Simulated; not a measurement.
# La2Fe2P2O2, r2SCAN with spin-orbit coupling: a self-consistent calculation at fixed positions

Program: an electronic-structure code (development build), plane waves with its own PAW datasets. The cell is a known structure type with other elements put in, at an estimated volume. It was generated, and needn't be a real material.

## Input

Lengths are in Å, energies in eV and positions fractional. Keys for the starting density, mixing and convergence are left out.

```yaml
crystal:
  lattice:
    - [4.028969, 0.0, 0.0]
    - [0.0, 4.028969, 0.0]
    - [0.0, 0.0, 8.727121]
  atoms:
    - { symbol: La, position: [0.25, 0.25, 0.14154] }
    - { symbol: La, position: [0.75, 0.75, 0.85846] }
    - { symbol: Fe, position: [0.75, 0.25, 0.5], spin: 4, spin_axis: [0.0, 0.0, 1.0] }
    - { symbol: Fe, position: [0.25, 0.75, 0.5], spin: -4, spin_axis: [0.0, 0.0, 1.0] }
    - { symbol: P, position: [0.25, 0.25, 0.6512] }
    - { symbol: P, position: [0.75, 0.75, 0.3488] }
    - { symbol: O, position: [0.75, 0.25, 0.0] }
    - { symbol: O, position: [0.25, 0.75, 0.0] }
kpoints:
  mp_grid: { grid: [5, 5, 2], shift: [0.0, 0.0, 0.0] }
magnetization:
  noncollinear: true
  spin_orbit: true
scf:
  occupations: { method: gaussian, width: 0.072 }
hamiltonian:
  pseudopotentials: { kind: paw_fr }
  xc: r2scan
basis:
  ecutwfc: 500
```

## Result

- Free energy: -24136.4456 eV per cell, -3017.0557 eV per atom (its zero depends on the PAW datasets)
- Energy extrapolated to zero smearing: -24136.4380 eV per cell
- Valence electrons: 76
- k-points at the start of the run: 12
- Spin: spinor wavefunctions
- Total spin moment of the cell: about (0.0, 0.0, 0.0) μB

Electrons near each atom are the smooth valence density's integral over a sphere (radii in Å: La 1.40, Fe 1.40, P 1.39, O 0.95). The spheres may overlap, only waves up to 11 Å⁻¹ are summed, and the values aren't ionic charges. The spin moments are the program's own, under a smooth weight round each atom that overlaps its neighbours', so an atom can show some of a neighbour's spin and they needn't add up to the total.

| Atom | Electrons | Spin moment (x, y, z), μB |
|---|---|---|
| La 1 | 8.27 | 0.00, 0.00, 0.00 |
| La 2 | 8.27 | 0.00, 0.00, 0.00 |
| Fe 3 | 15.57 | 0.00, 0.00, 2.70 |
| Fe 4 | 15.57 | 0.00, 0.00, -2.70 |
| P 5 | 4.70 | 0.00, 0.00, 0.00 |
| P 6 | 4.70 | 0.00, 0.00, 0.00 |
| O 7 | 5.76 | 0.00, 0.00, -0.01 |
| O 8 | 5.76 | 0.00, 0.00, 0.01 |

Long-wave Fourier components of the smooth valence density, as its integral over the cell times exp(-iG·r), in electrons:

| h k l | d, Å | Re | Im |
|---|---|---|---|
| 0 0 1 | 8.727 | -12.0 | 0.00 |
| 0 0 2 | 4.364 | 32.9 | 0.00 |
| 0 1 1 | 3.658 | -4.10 | 0.00 |
| 0 1 -1 | 3.658 | 4.10 | 0.00 |
| 1 0 1 | 3.658 | -4.10 | 0.00 |
| 1 0 -1 | 3.658 | 4.10 | 0.00 |
| 0 1 2 | 2.960 | -11.0 | 0.00 |
| 0 1 -2 | 2.960 | 11.0 | 0.00 |
| 1 0 2 | 2.960 | -11.0 | 0.00 |
| 1 0 -2 | 2.960 | 11.0 | 0.00 |
| 0 0 3 | 2.909 | -16.9 | 0.00 |
| 1 1 0 | 2.849 | 20.4 | 0.00 |
| 1 -1 0 | 2.849 | -20.4 | 0.00 |
| 1 1 1 | 2.708 | -15.5 | 0.00 |

This state isn't known to be the ground state.
